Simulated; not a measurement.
# Se4TiZr, B3LYP: a self-consistent calculation at fixed positions

Program: an electronic-structure code (development build), plane waves with its own PAW datasets. The cell is strained, with displaced atoms. It was generated, and needn't be a real material.

## Input

Lengths are in Å, energies in eV and positions fractional. Keys for the starting density, mixing and convergence are left out.

```yaml
crystal:
  lattice:
    - [6.003123, 0.008086, 0.024175]
    - [0.004864, 3.607058, -0.001806]
    - [0.024572, -0.003051, 6.096744]
  atoms:
    - { symbol: Se, position: [0.256462, 0.960454, 0.353479] }
    - { symbol: Se, position: [0.735123, 0.019265, 0.693168] }
    - { symbol: Ti, position: [0.011585, 0.952923, 0.991317] }
    - { symbol: Se, position: [0.26299, 0.555489, 0.831801] }
    - { symbol: Se, position: [0.730711, 0.52313, 0.178057] }
    - { symbol: Zr, position: [0.018061, 0.478374, 0.47716] }
kpoints:
  mp_grid: { grid: [2, 3, 2], shift: [0, 0, 0] }
magnetization:
  spin_polarized: false
scf:
  occupations: { method: fermi_dirac }
hamiltonian:
  pseudopotentials: { kind: paw }
  xc: b3lyp
total_charge: 2
basis:
  ecutwfc: 420
```

## Result

The hybrid ran on the mesh above. Its free energy and density were then corrected to a 3×5×3 mesh, by adding the change that a BLYP run showed between the two meshes.

- Free energy: -28642.6776 eV per cell, -4773.7796 eV per atom (its zero depends on the PAW datasets)
- Valence electrons: 86
- k-points at the start of the run: 8
- Spin: not polarised

Electrons near each atom are the smooth valence density's integral over a sphere (radii in Å: Se 1.40, Ti 1.40, Zr 1.40). The spheres may overlap, only waves up to 11 Å⁻¹ are summed, and the values aren't ionic charges.

| Atom | Electrons |
|---|---|
| Se 1 | 15.16 |
| Se 2 | 14.79 |
| Ti 3 | 10.77 |
| Se 4 | 14.97 |
| Se 5 | 14.83 |
| Zr 6 | 10.12 |

Long-wave Fourier components of the smooth valence density, as its integral over the cell times exp(-iG·r), in electrons:

| h k l | d, Å | Re | Im |
|---|---|---|---|
| 0 0 1 | 6.097 | 0.25 | 0.75 |
| 1 0 0 | 6.003 | 14.9 | -1.97 |
| 1 0 1 | 4.295 | 0.84 | 2.02 |
| 1 0 -1 | 4.260 | 0.19 | 3.75 |
| 0 1 0 | 3.607 | 1.25 | 8.87 |
| 0 1 -1 | 3.106 | -8.61 | 0.61 |
| 0 1 1 | 3.103 | -5.95 | 8.19 |
| 1 1 0 | 3.095 | 8.10 | 0.84 |
| 1 -1 0 | 3.088 | -4.56 | -1.10 |
| 0 0 2 | 3.048 | -10.7 | 6.80 |
| 2 0 0 | 3.002 | -30.0 | -4.37 |
| 1 1 1 | 2.764 | -22.8 | 7.96 |
| 1 -1 1 | 2.760 | -20.9 | -4.14 |
| 1 1 -1 | 2.756 | 47.2 | 0.61 |

This state isn't known to be the ground state.
